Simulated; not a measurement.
# Dy2Ge6, PBE: a self-consistent calculation at fixed positions

Program: an electronic-structure code (development build), plane waves with its own PAW datasets. The cell matches entry 1540915 of the Crystallography Open Database, at 0.988 times its volume per atom.

## Input

Lengths are in Å, energies in eV and positions fractional. Keys for the starting density, mixing and convergence are left out.

```yaml
crystal:
  lattice:
    - [4.025351, 0.0, 0.0]
    - [2.012675, -10.317327, 0.0]
    - [0.0, 0.0, -3.902858]
  atoms:
    - { symbol: Dy, position: [0.4161, 0.1678, 0.75] }
    - { symbol: Dy, position: [0.5839, 0.8322, 0.25] }
    - { symbol: Ge, position: [0.0375, 0.925, 0.75] }
    - { symbol: Ge, position: [0.9625, 0.075, 0.25] }
    - { symbol: Ge, position: [0.8044, 0.3912, 0.75] }
    - { symbol: Ge, position: [0.1956, 0.6088, 0.25] }
    - { symbol: Ge, position: [0.697, 0.606, 0.75] }
    - { symbol: Ge, position: [0.303, 0.394, 0.25] }
kpoints:
  mp_grid: { grid: [5, 2, 5], shift: [0.0, 0.0, 0.5] }
magnetization:
  spin_polarized: false
scf:
  occupations: { method: fermi_dirac }
  lower_state_search: "off"
hamiltonian:
  pseudopotentials: { kind: paw }
  xc: pbe
basis:
  ecutwfc: 420
```

## Result

- Free energy: -46976.0685 eV per cell, -5872.0086 eV per atom (its zero depends on the PAW datasets)
- Energy extrapolated to zero smearing: -46975.3103 eV per cell
- Valence electrons: 124
- k-points at the start of the run: 18
- Spin: not polarised

Electrons near each atom are the smooth valence density's integral over a sphere (radii in Å: Dy 1.40, Ge 1.40). The spheres may overlap, only waves up to 11 Å⁻¹ are summed, and the values aren't ionic charges.

| Atom | Electrons |
|---|---|
| Dy 1 | 17.92 |
| Dy 2 | 17.92 |
| Ge 3 | 13.11 |
| Ge 4 | 13.11 |
| Ge 5 | 13.04 |
| Ge 6 | 13.04 |
| Ge 7 | 13.03 |
| Ge 8 | 13.03 |

Long-wave Fourier components of the smooth valence density, as its integral over the cell times exp(-iG·r), in electrons:

| h k l | d, Å | Re | Im |
|---|---|---|---|
| 0 1 0 | 10.317 | 0.77 | 0.00 |
| 0 2 0 | 5.159 | 7.69 | 0.00 |
| 1 0 0 | 3.951 | -4.11 | 0.00 |
| 1 1 0 | 3.951 | -4.11 | 0.00 |
| 0 1 1 | 3.650 | 15.4 | 0.00 |
| 0 1 -1 | 3.650 | -15.4 | 0.00 |
| 1 2 0 | 3.474 | 15.9 | 0.00 |
| 1 -1 0 | 3.474 | 15.9 | 0.00 |
| 0 3 0 | 3.439 | -6.14 | 0.00 |
| 0 2 1 | 3.112 | 6.01 | 0.00 |
| 0 2 -1 | 3.112 | -6.01 | 0.00 |
| 1 3 0 | 2.882 | 28.5 | 0.00 |
| 1 -2 0 | 2.882 | 28.5 | 0.00 |
| 1 0 1 | 2.777 | -18.5 | 0.00 |

This state isn't known to be the ground state.
